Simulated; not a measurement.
# Cu2P2, PBEsol +U: a self-consistent calculation at fixed positions

Program: an electronic-structure code (development build), plane waves with its own PAW datasets. The cell is a known structure type with other elements put in, at an estimated volume. It was generated, and needn't be a real material.

## Input

Lengths are in Å, energies in eV and positions fractional. Keys for the starting density, mixing and convergence are left out.

```yaml
crystal:
  lattice:
    - [4.88044223, 2.44022111, 2.44022111]
    - [2.44022111, 4.88044223, 2.44022111]
    - [2.44022111, 2.44022111, 4.88044223]
  atoms:
    - { symbol: Cu, position: [0.0, 0.0, 0.0], spin: 2.0 }
    - { symbol: Cu, position: [0.5, 0.5, 0.5], spin: 2.0 }
    - { symbol: P, position: [0.25, 0.25, 0.25] }
    - { symbol: P, position: [0.75, 0.75, 0.75] }
kpoints:
  mp_grid: { grid: [6, 6, 6], shift: [0.5, 0.5, 0.5] }
magnetization:
  spin_polarized: true
scf:
  occupations: { method: fermi_dirac, width: 0.0227 }
hamiltonian:
  pseudopotentials: { kind: paw }
  xc: pbesol
  hubbard:
    projectors: all-electron-ortho-atomic
    sites: [{ species: Cu, l: d, u_eff: 3.16 }]
basis:
  ecutwfc: 420
```

## Result

- Free energy: -14655.8223 eV per cell, -3663.9556 eV per atom (its zero depends on the PAW datasets)
- Energy extrapolated to zero smearing: -14655.8193 eV per cell
- Valence electrons: 48
- k-points at the start of the run: 28
- Spin: collinear, with every site's spin moment under 0.01 μB

Electrons near each atom are the smooth valence density's integral over a sphere (radii in Å: Cu 1.40, P 1.39). The spheres may overlap, only waves up to 11 Å⁻¹ are summed, and the values aren't ionic charges.

| Atom | Electrons |
|---|---|
| Cu 1 | 18.76 |
| Cu 2 | 18.76 |
| P 3 | 4.54 |
| P 4 | 4.54 |

Long-wave Fourier components of the smooth valence density, as its integral over the cell times exp(-iG·r), in electrons:

| h k l | d, Å | Re | Im |
|---|---|---|---|
| 0 1 1 | 2.818 | 25.3 | 0.00 |
| 1 0 1 | 2.818 | 25.3 | 0.00 |
| 1 1 0 | 2.818 | 25.3 | 0.00 |
| 2 2 2 | 2.818 | 25.3 | 0.00 |
| 1 1 2 | 2.440 | 27.9 | 0.00 |
| 1 2 1 | 2.440 | 27.9 | 0.00 |
| 2 1 1 | 2.440 | 27.9 | 0.00 |
| 0 1 -1 | 1.726 | 19.9 | 0.00 |
| 1 0 -1 | 1.726 | 19.9 | 0.00 |
| 1 -1 0 | 1.726 | 19.9 | 0.00 |
| 3 2 3 | 1.726 | 19.9 | 0.00 |
| 2 3 3 | 1.726 | 19.9 | 0.00 |
| 3 3 2 | 1.726 | 19.9 | 0.00 |
| 0 0 2 | 1.472 | 17.1 | 0.00 |

This state isn't known to be the ground state.
